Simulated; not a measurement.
# C4B2N2, r2SCAN: a self-consistent calculation at fixed positions

Program: an electronic-structure code (development build), plane waves with its own PAW datasets. The cell is a slab in vacuum. It was generated, and needn't be a real material.

## Input

Lengths are in Å, energies in eV and positions fractional. Keys for the starting density, mixing and convergence are left out.

```yaml
crystal:
  lattice:
    - [3.585139, 0.0, 0.0]
    - [-0.151922, 3.596147, 0.0]
    - [0.0, 0.0, 20.84738572]
  atoms:
    - { symbol: C, position: [0.275205, 0.477051, 0.43384477] }
    - { symbol: C, position: [0.71262, 0.487842, 0.52033214] }
    - { symbol: B, position: [0.748227, 0.034703, 0.43589512] }
    - { symbol: B, position: [0.256553, 0.96895, 0.5208615] }
    - { symbol: "N", position: [0.987972, 0.719561, 0.56615523] }
    - { symbol: "N", position: [0.9898, 0.219062, 0.46902152] }
    - { symbol: C, position: [0.492428, 0.275434, 0.56098301] }
    - { symbol: C, position: [0.494544, 0.717358, 0.47432792] }
kpoints:
  mp_grid: { grid: [5, 5, 1], shift: [0.5, 0.5, 0.0] }
magnetization:
  spin_polarized: false
scf:
  occupations: { method: fermi_dirac }
hamiltonian:
  pseudopotentials: { kind: paw }
  xc: r2scan
basis:
  ecutwfc: 500
efield:
  axis: 3
  dipole_correction: true
```

## Result

- Free energy: -2077.6518 eV per cell, -259.7065 eV per atom (its zero depends on the PAW datasets)
- Energy extrapolated to zero smearing: -2077.5956 eV per cell
- Valence electrons: 32
- k-points at the start of the run: 13
- Spin: not polarised

Electrons near each atom are the smooth valence density's integral over a sphere (radii in Å: C 1.06, B 1.15, N 1.02). The spheres may overlap, only waves up to 11 Å⁻¹ are summed, and the values aren't ionic charges.

| Atom | Electrons |
|---|---|
| C 1 | 4.04 |
| C 2 | 4.58 |
| B 3 | 3.83 |
| B 4 | 3.80 |
| N 5 | 4.77 |
| N 6 | 5.48 |
| C 7 | 4.02 |
| C 8 | 4.74 |

Long-wave Fourier components of the smooth valence density, as the integral over the cell of the density times exp(-iG·r), in electrons:

| h k l | d, Å | Re | Im |
|---|---|---|---|
| 0 0 1 | 20.847 | -30.1 | 0.06 |
| 0 0 2 | 10.424 | 24.8 | -0.08 |
| 0 0 3 | 6.949 | -17.4 | 0.02 |
| 0 0 4 | 5.212 | 9.64 | 0.20 |
| 0 0 5 | 4.170 | -2.89 | -0.62 |
| 0 1 0 | 3.596 | -3.03 | -0.50 |
| 1 0 0 | 3.582 | 0.84 | 0.03 |
| 0 1 1 | 3.544 | 1.69 | 0.43 |
| 0 1 -1 | 3.544 | 3.88 | 0.62 |
| 1 0 1 | 3.530 | -1.36 | 0.24 |
| 1 0 -1 | 3.530 | -0.11 | -0.52 |
| 0 0 6 | 3.475 | -1.94 | 1.19 |
| 0 1 2 | 3.400 | -0.16 | -0.37 |
| 0 1 -2 | 3.400 | -4.07 | -0.83 |

This state isn't known to be the ground state.
